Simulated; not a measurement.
# U2O4, r2SCAN: a self-consistent calculation at fixed positions

Program: an electronic-structure code (development build), plane waves with its own PAW datasets. The cell is a known structure type with other elements put in, at an estimated volume. It was generated, and needn't be a real material.

## Input

Lengths are in Å, energies in eV and positions fractional. Keys for the starting density, mixing and convergence are left out.

```yaml
crystal:
  lattice:
    - [2.78817101, 2.78817101, 0.0]
    - [-2.78817101, 2.78817101, 0.0]
    - [0.0, 0.0, 5.57634203]
  symmetry: { detect: false, time_reversal: true }
  atoms:
    - { symbol: U, position: [0.0, 0.0, 0.0], spin: 2.0 }
    - { symbol: U, position: [0.5, 0.5, 0.5], spin: 2.0 }
    - { symbol: O, position: [0.5, 0.0, 0.25] }
    - { symbol: O, position: [0.0, 0.5, 0.75] }
    - { symbol: O, position: [0.5, 0.0, 0.75] }
    - { symbol: O, position: [0.0, 0.5, 0.25] }
kpoints:
  mp_grid: { grid: [5, 5, 3], shift: [0.0, 0.0, 0.0] }
magnetization:
  spin_polarized: true
scf:
  occupations: { method: fermi_dirac }
hamiltonian:
  pseudopotentials: { kind: paw }
  xc: r2scan
basis:
  ecutwfc: 500
```

## Result

- Free energy: -30483.9255 eV per cell, -5080.6542 eV per atom (its zero depends on the PAW datasets)
- Energy extrapolated to zero smearing: -30483.8973 eV per cell
- Valence electrons: 52
- k-points at the start of the run: 38
- Spin: collinear
- Total spin moment of the cell: about 4.0 μB

Electrons near each atom are the smooth valence density's integral over a sphere (radii in Å: U 1.40, O 0.95). The spheres may overlap, only waves up to 11 Å⁻¹ are summed, and the values aren't ionic charges. The spin moments are the program's own, from other spheres that don't overlap.

| Atom | Electrons | Spin moment, μB |
|---|---|---|
| U 1 | 10.79 | 1.77 |
| U 2 | 10.79 | 1.77 |
| O 3 | 5.73 | -0.03 |
| O 4 | 5.73 | -0.03 |
| O 5 | 5.73 | -0.03 |
| O 6 | 5.73 | -0.03 |

Long-wave Fourier components of the smooth valence density, as the integral over the cell of the density times exp(-iG·r), in electrons:

| h k l | d, Å | Re | Im |
|---|---|---|---|
| 0 1 1 | 3.220 | 12.3 | 0.00 |
| 0 1 -1 | 3.220 | 12.3 | 0.00 |
| 1 0 1 | 3.220 | 12.3 | 0.00 |
| 1 0 -1 | 3.220 | 12.3 | 0.00 |
| 0 0 2 | 2.788 | -7.70 | 0.00 |
| 1 1 0 | 2.788 | -7.74 | 0.00 |
| 1 -1 0 | 2.788 | -7.63 | 0.00 |
| 1 1 1 | 2.494 | 0.06 | 0.00 |
| 1 1 -1 | 2.494 | -0.06 | 0.00 |
| 0 1 2 | 2.276 | 0.05 | 0.00 |
| 0 1 -2 | 2.276 | -0.05 | 0.00 |
| 1 0 2 | 2.276 | 0.05 | 0.00 |
| 1 0 -2 | 2.276 | -0.05 | 0.00 |
| 1 1 2 | 1.972 | 15.9 | 0.00 |

This state isn't known to be the ground state. An open f shell has many self-consistent states, and a run often ends in a higher one.
